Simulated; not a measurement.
# Cs2Tm2Zn2Te6, PBE: a self-consistent calculation at fixed positions

Program: an electronic-structure code (development build), plane waves with its own PAW datasets. The cell is a known structure type with other elements put in, at an estimated volume. It was generated, and needn't be a real material.

## Input

Lengths are in Å, energies in eV and positions fractional. Keys for the starting density, mixing and convergence are left out.

```yaml
crystal:
  lattice:
    - [4.343925, 0.0, 0.0]
    - [2.171962, -8.299029, 0.0]
    - [0.0, 0.0, -11.496843]
  atoms:
    - { symbol: Cs, position: [0.74448, 0.51104, 0.75] }
    - { symbol: Cs, position: [0.25552, 0.48896, 0.25] }
    - { symbol: Tm, position: [0.0, 0.0, 0.0] }
    - { symbol: Tm, position: [0.0, 0.0, 0.5] }
    - { symbol: Zn, position: [0.46034, 0.07932, 0.75] }
    - { symbol: Zn, position: [0.53966, 0.92068, 0.25] }
    - { symbol: Te, position: [0.3776, 0.2448, 0.94405] }
    - { symbol: Te, position: [0.6224, 0.7552, 0.44405] }
    - { symbol: Te, position: [0.6224, 0.7552, 0.05595] }
    - { symbol: Te, position: [0.3776, 0.2448, 0.55595] }
    - { symbol: Te, position: [0.05887, 0.88226, 0.75] }
    - { symbol: Te, position: [0.94113, 0.11774, 0.25] }
kpoints:
  mp_grid: { grid: [4, 2, 2], shift: [0.0, 0.0, 0.5] }
magnetization:
  spin_polarized: false
scf:
  occupations: { method: fermi_dirac }
  lower_state_search: "off"
hamiltonian:
  pseudopotentials: { kind: paw }
  xc: pbe
basis:
  ecutwfc: 420
```

## Result

- Free energy: -85694.1947 eV per cell, -7141.1829 eV per atom (its zero depends on the PAW datasets)
- Energy extrapolated to zero smearing: -85693.7723 eV per cell
- Valence electrons: 184
- k-points at the start of the run: 6
- Spin: not polarised

Electrons near each atom are the smooth valence density's integral over a sphere (radii in Å: Cs 1.40, Tm 1.40, Zn 1.40, Te 1.40). The spheres may overlap, only waves up to 11 Å⁻¹ are summed, and the values aren't ionic charges.

| Atom | Electrons |
|---|---|
| Cs 1 | 6.70 |
| Cs 2 | 6.70 |
| Tm 3 | 20.87 |
| Tm 4 | 20.87 |
| Zn 5 | 11.28 |
| Zn 6 | 11.28 |
| Te 7 | 14.20 |
| Te 8 | 14.20 |
| Te 9 | 14.20 |
| Te 10 | 14.20 |
| Te 11 | 14.23 |
| Te 12 | 14.23 |

Long-wave Fourier components of the smooth valence density, as its integral over the cell times exp(-iG·r), in electrons:

| h k l | d, Å | Re | Im |
|---|---|---|---|
| 0 1 0 | 8.299 | 71.6 | 0.00 |
| 0 1 1 | 6.729 | 10.0 | 0.00 |
| 0 1 -1 | 6.729 | -10.0 | 0.00 |
| 0 0 2 | 5.748 | 20.8 | 0.00 |
| 0 1 2 | 4.726 | 14.0 | 0.00 |
| 0 1 -2 | 4.726 | 14.0 | 0.00 |
| 1 0 0 | 4.202 | 5.43 | 0.00 |
| 1 1 0 | 4.202 | 5.43 | 0.00 |
| 0 2 0 | 4.149 | 11.5 | 0.00 |
| 1 0 1 | 3.947 | 15.0 | 0.00 |
| 1 0 -1 | 3.947 | -15.0 | 0.00 |
| 1 1 1 | 3.947 | -15.0 | 0.00 |
| 1 1 -1 | 3.947 | 15.0 | 0.00 |
| 0 2 1 | 3.903 | -4.63 | 0.00 |

This state isn't known to be the ground state.
